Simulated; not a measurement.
# Co3NbS4, r2SCAN0: a self-consistent calculation at fixed positions

Program: an electronic-structure code (development build), plane waves with its own PAW datasets. The cell is a known structure type with other elements put in, at an estimated volume. It was generated, and needn't be a real material.

## Input

Lengths are in Å, energies in eV and positions fractional. Keys for the starting density, mixing and convergence are left out.

```yaml
crystal:
  lattice:
    - [5.469492, 0.0, 0.0]
    - [0.0, 5.469492, 0.0]
    - [0.0, 0.0, 5.469492]
  atoms:
    - { symbol: Co, position: [0.5, 0.0, 0.0] }
    - { symbol: Co, position: [0.0, 0.5, 0.0] }
    - { symbol: Co, position: [0.0, 0.0, 0.5] }
    - { symbol: Nb, position: [0.0, 0.0, 0.0] }
    - { symbol: S, position: [0.2426, 0.2426, 0.2426] }
    - { symbol: S, position: [0.2426, 0.7574, 0.7574] }
    - { symbol: S, position: [0.7574, 0.7574, 0.2426] }
    - { symbol: S, position: [0.7574, 0.2426, 0.7574] }
kpoints:
  mp_grid: { grid: [2, 2, 2], shift: [0, 0, 0] }
magnetization:
  spin_polarized: false
scf:
  occupations: { method: fermi_dirac, width: 0.0518 }
hamiltonian:
  pseudopotentials: { kind: paw }
  xc: r2scan0
basis:
  ecutwfc: 500
```

## Result

The hybrid ran on the mesh above. Its free energy and density were then corrected to a 4×4×4 mesh, by adding the change that an r2SCAN run showed between the two meshes.

- Free energy: -23570.5584 eV per cell, -2946.3198 eV per atom (its zero depends on the PAW datasets)
- Valence electrons: 88
- k-points at the start of the run: 4
- Spin: not polarised

Electrons near each atom are the smooth valence density's integral over a sphere (radii in Å: Co 1.39, Nb 1.40, S 1.32). The spheres may overlap, only waves up to 11 Å⁻¹ are summed, and the values aren't ionic charges.

| Atom | Electrons |
|---|---|
| Co 1 | 16.78 |
| Co 2 | 16.78 |
| Co 3 | 16.78 |
| Nb 4 | 11.83 |
| S 5 | 5.48 |
| S 6 | 5.48 |
| S 7 | 5.48 |
| S 8 | 5.48 |

Long-wave Fourier components of the smooth valence density, as its integral over the cell times exp(-iG·r), in electrons:

| h k l | d, Å | Re | Im |
|---|---|---|---|
| 0 0 1 | 5.470 | 26.5 | 0.00 |
| 0 1 0 | 5.470 | 26.5 | 0.00 |
| 1 0 0 | 5.470 | 26.5 | 0.00 |
| 0 1 1 | 3.868 | -5.46 | 0.00 |
| 0 1 -1 | 3.868 | -5.46 | 0.00 |
| 1 0 1 | 3.868 | -5.46 | 0.00 |
| 1 0 -1 | 3.868 | -5.46 | 0.00 |
| 1 1 0 | 3.868 | -5.46 | 0.00 |
| 1 -1 0 | 3.868 | -5.46 | 0.00 |
| 1 1 1 | 3.158 | -31.7 | 11.2 |
| 1 1 -1 | 3.158 | -31.7 | -11.2 |
| 1 -1 1 | 3.158 | -31.7 | -11.2 |
| 1 -1 -1 | 3.158 | -31.7 | 11.2 |
| 0 0 2 | 2.735 | 33.5 | 0.00 |

This state isn't known to be the ground state.
